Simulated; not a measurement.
# Sn2As2, PBE: a self-consistent calculation at fixed positions

Program: an electronic-structure code (development build), plane waves with its own PAW datasets. The cell is strained, with displaced atoms. It was generated, and needn't be a real material.

## Input

Lengths are in Å, energies in eV and positions fractional. Keys for the starting density, mixing and convergence are left out.

```yaml
crystal:
  lattice:
    - [-2.909416, -0.042205, 2.863462]
    - [2.893945, -0.080081, 2.847991]
    - [-0.037875, 5.846195, -0.122286]
  atoms:
    - { symbol: Sn, position: [0.071939, 0.023146, 0.978855] }
    - { symbol: Sn, position: [0.526897, 0.510896, 0.502953] }
    - { symbol: As, position: [0.02227, 0.997052, 0.483377] }
    - { symbol: As, position: [0.441619, 0.491315, 0.029445] }
kpoints:
  mp_grid: { grid: [5, 5, 3], shift: [0.0, 0.5, 0.0] }
magnetization:
  spin_polarized: false
scf:
  occupations: { method: fermi_dirac }
  lower_state_search: "off"
hamiltonian:
  pseudopotentials: { kind: paw }
  xc: pbe
basis:
  ecutwfc: 420
```

## Result

- Free energy: -21760.3961 eV per cell, -5440.0990 eV per atom (its zero depends on the PAW datasets)
- Energy extrapolated to zero smearing: -21760.3761 eV per cell
- Valence electrons: 58
- k-points at the start of the run: 38
- Spin: not polarised

Electrons near each atom are the smooth valence density's integral over a sphere (radii in Å: Sn 1.40, As 1.40). The spheres may overlap, only waves up to 11 Å⁻¹ are summed, and the values aren't ionic charges.

| Atom | Electrons |
|---|---|
| Sn 1 | 12.29 |
| Sn 2 | 12.14 |
| As 3 | 13.98 |
| As 4 | 14.15 |

Long-wave Fourier components of the smooth valence density, as its integral over the cell times exp(-iG·r), in electrons:

| h k l | d, Å | Re | Im |
|---|---|---|---|
| 0 0 1 | 5.842 | -0.23 | -2.04 |
| 1 0 0 | 4.081 | -0.17 | -8.58 |
| 0 1 0 | 4.057 | -0.09 | -1.19 |
| 0 1 -1 | 3.396 | -3.82 | -4.55 |
| 1 0 -1 | 3.379 | -3.44 | -9.30 |
| 1 0 1 | 3.313 | -4.24 | -5.93 |
| 0 1 1 | 3.273 | -3.69 | -0.77 |
| 0 0 2 | 2.921 | 34.4 | 0.25 |
| 1 -1 0 | 2.901 | 34.4 | -1.69 |
| 1 1 0 | 2.854 | 32.5 | -3.35 |
| 1 -1 1 | 2.612 | -0.07 | 1.27 |
| 1 1 -1 | 2.608 | -3.01 | 4.01 |
| 1 -1 -1 | 2.585 | -1.39 | 4.21 |
| 1 1 1 | 2.522 | -0.74 | 0.91 |

This state isn't known to be the ground state.
